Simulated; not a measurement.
# CuKSm2O2, PBEsol: a self-consistent calculation at fixed positions

Program: an electronic-structure code (development build), plane waves with its own PAW datasets. The cell is a known structure type with other elements put in, at an estimated volume. It was generated, and needn't be a real material.

## Input

Lengths are in Å, energies in eV and positions fractional. Keys for the starting density, mixing and convergence are left out.

```yaml
crystal:
  lattice:
    - [0.0, 4.493458, 0.0]
    - [4.493458, 0.0, 0.0]
    - [2.246729, 2.246729, -5.654986]
  atoms:
    - { symbol: Cu, position: [0.0, 0.0, 0.0] }
    - { symbol: K, position: [0.581, 0.581, 0.838] }
    - { symbol: Sm, position: [0.266, 0.766, 0.468] }
    - { symbol: Sm, position: [0.766, 0.266, 0.468] }
    - { symbol: O, position: [0.833, 0.833, 0.334] }
    - { symbol: O, position: [0.159, 0.159, 0.682] }
kpoints:
  mp_grid: { grid: [4, 4, 3], shift: [0.0, 0.0, 0.0] }
magnetization:
  spin_polarized: false
scf:
  occupations: { method: gaussian, width: 0.0165 }
  lower_state_search: "off"
hamiltonian:
  pseudopotentials: { kind: paw }
  xc: pbesol
basis:
  ecutwfc: 420
```

## Result

- Free energy: -25508.3235 eV per cell, -4251.3872 eV per atom (its zero depends on the PAW datasets)
- Energy extrapolated to zero smearing: -25508.3199 eV per cell
- Valence electrons: 72
- k-points at the start of the run: 17
- Spin: not polarised

Electrons near each atom are the smooth valence density's integral over a sphere (radii in Å: Cu 1.40, K 1.40, Sm 1.40, O 0.95). The spheres may overlap, only waves up to 11 Å⁻¹ are summed, and the values aren't ionic charges.

| Atom | Electrons |
|---|---|
| Cu 1 | 19.01 |
| K 2 | 7.96 |
| Sm 3 | 13.94 |
| Sm 4 | 13.94 |
| O 5 | 5.69 |
| O 6 | 5.62 |

Long-wave Fourier components of the smooth valence density, as its integral over the cell times exp(-iG·r), in electrons:

| h k l | d, Å | Re | Im |
|---|---|---|---|
| 0 0 1 | 5.655 | -9.42 | 1.21 |
| 0 1 0 | 4.176 | 16.1 | 3.20 |
| 0 1 1 | 4.176 | 16.1 | -3.20 |
| 1 0 0 | 4.176 | 16.1 | 3.20 |
| 1 0 1 | 4.176 | 16.1 | -3.20 |
| 1 1 1 | 3.177 | 11.0 | 0.00 |
| 1 -1 0 | 3.177 | 11.0 | 0.00 |
| 0 1 2 | 2.888 | 5.43 | -4.07 |
| 0 1 -1 | 2.888 | 5.43 | 4.07 |
| 1 0 2 | 2.888 | 5.43 | -4.07 |
| 1 0 -1 | 2.888 | 5.43 | 4.07 |
| 0 0 2 | 2.828 | 22.7 | 11.1 |
| 1 1 0 | 2.770 | 28.2 | -7.31 |
| 1 1 2 | 2.770 | 28.2 | 7.31 |

This state isn't known to be the ground state.
